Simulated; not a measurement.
# Cd2Br6Rb2, PBE: a self-consistent calculation at fixed positions

Program: an electronic-structure code (development build), plane waves with its own PAW datasets. The cell is a known structure type with other elements put in, then strained and with its atoms displaced. It was generated, and needn't be a real material.

## Input

Lengths are in Å, energies in eV and positions fractional. Keys for the starting density, mixing and convergence are left out.

```yaml
crystal:
  lattice:
    - [3.479647, 5.897226, 0.079893]
    - [-3.644247, 5.992258, 0.012656]
    - [0.057787, 0.045923, 5.913225]
  atoms:
    - { symbol: Cd, position: [0.00405, 0.997346, 0.007256] }
    - { symbol: Cd, position: [0.99507, 0.000554, 0.507561] }
    - { symbol: Br, position: [0.176137, 0.618131, 0.249892] }
    - { symbol: Br, position: [0.37251, 0.808439, 0.745645] }
    - { symbol: Br, position: [0.189167, 0.18837, 0.248691] }
    - { symbol: Br, position: [0.802153, 0.39567, 0.731033] }
    - { symbol: Br, position: [0.635219, 0.172822, 0.264484] }
    - { symbol: Br, position: [0.79263, 0.810915, 0.743159] }
    - { symbol: Rb, position: [0.669437, 0.66034, 0.259098] }
    - { symbol: Rb, position: [0.323749, 0.349487, 0.722034] }
kpoints:
  mp_grid: { grid: [3, 3, 3], shift: [0.0, 0.0, 0.0] }
magnetization:
  spin_polarized: false
scf:
  occupations: { method: fermi_dirac }
  lower_state_search: "off"
hamiltonian:
  pseudopotentials: { kind: paw }
  xc: pbe
basis:
  ecutwfc: 420
```

## Result

- Free energy: -39751.5857 eV per cell, -3975.1586 eV per atom (its zero depends on the PAW datasets)
- Energy extrapolated to zero smearing: -39751.5856 eV per cell
- Valence electrons: 100
- k-points at the start of the run: 14
- Spin: not polarised

Electrons near each atom are the smooth valence density's integral over a sphere (radii in Å: Cd 1.40, Br 1.40, Rb 1.40). The spheres may overlap, only waves up to 11 Å⁻¹ are summed, and the values aren't ionic charges.

| Atom | Electrons |
|---|---|
| Cd 1 | 18.71 |
| Cd 2 | 18.76 |
| Br 3 | 6.17 |
| Br 4 | 6.18 |
| Br 5 | 6.18 |
| Br 6 | 6.16 |
| Br 7 | 6.19 |
| Br 8 | 6.18 |
| Rb 9 | 7.48 |
| Rb 10 | 7.48 |

Long-wave Fourier components of the smooth valence density, as its integral over the cell times exp(-iG·r), in electrons:

| h k l | d, Å | Re | Im |
|---|---|---|---|
| 0 1 0 | 6.184 | 27.9 | 1.16 |
| 1 0 0 | 6.036 | 29.3 | 0.67 |
| 1 1 0 | 5.943 | 28.0 | 0.14 |
| 0 0 1 | 5.912 | -3.18 | -0.08 |
| 0 1 -1 | 4.292 | 2.07 | 2.20 |
| 1 0 1 | 4.277 | 0.72 | -2.20 |
| 0 1 1 | 4.255 | -0.24 | 0.30 |
| 1 1 1 | 4.225 | 1.12 | -0.77 |
| 1 0 -1 | 4.172 | 0.73 | -0.31 |
| 1 1 -1 | 4.158 | -0.33 | -1.40 |
| 1 -1 0 | 3.560 | 33.2 | 0.66 |
| 1 2 0 | 3.503 | 33.6 | 0.45 |
| 2 1 0 | 3.422 | 32.8 | 0.31 |
| 0 2 0 | 3.092 | 16.9 | 0.00 |

This state isn't known to be the ground state.
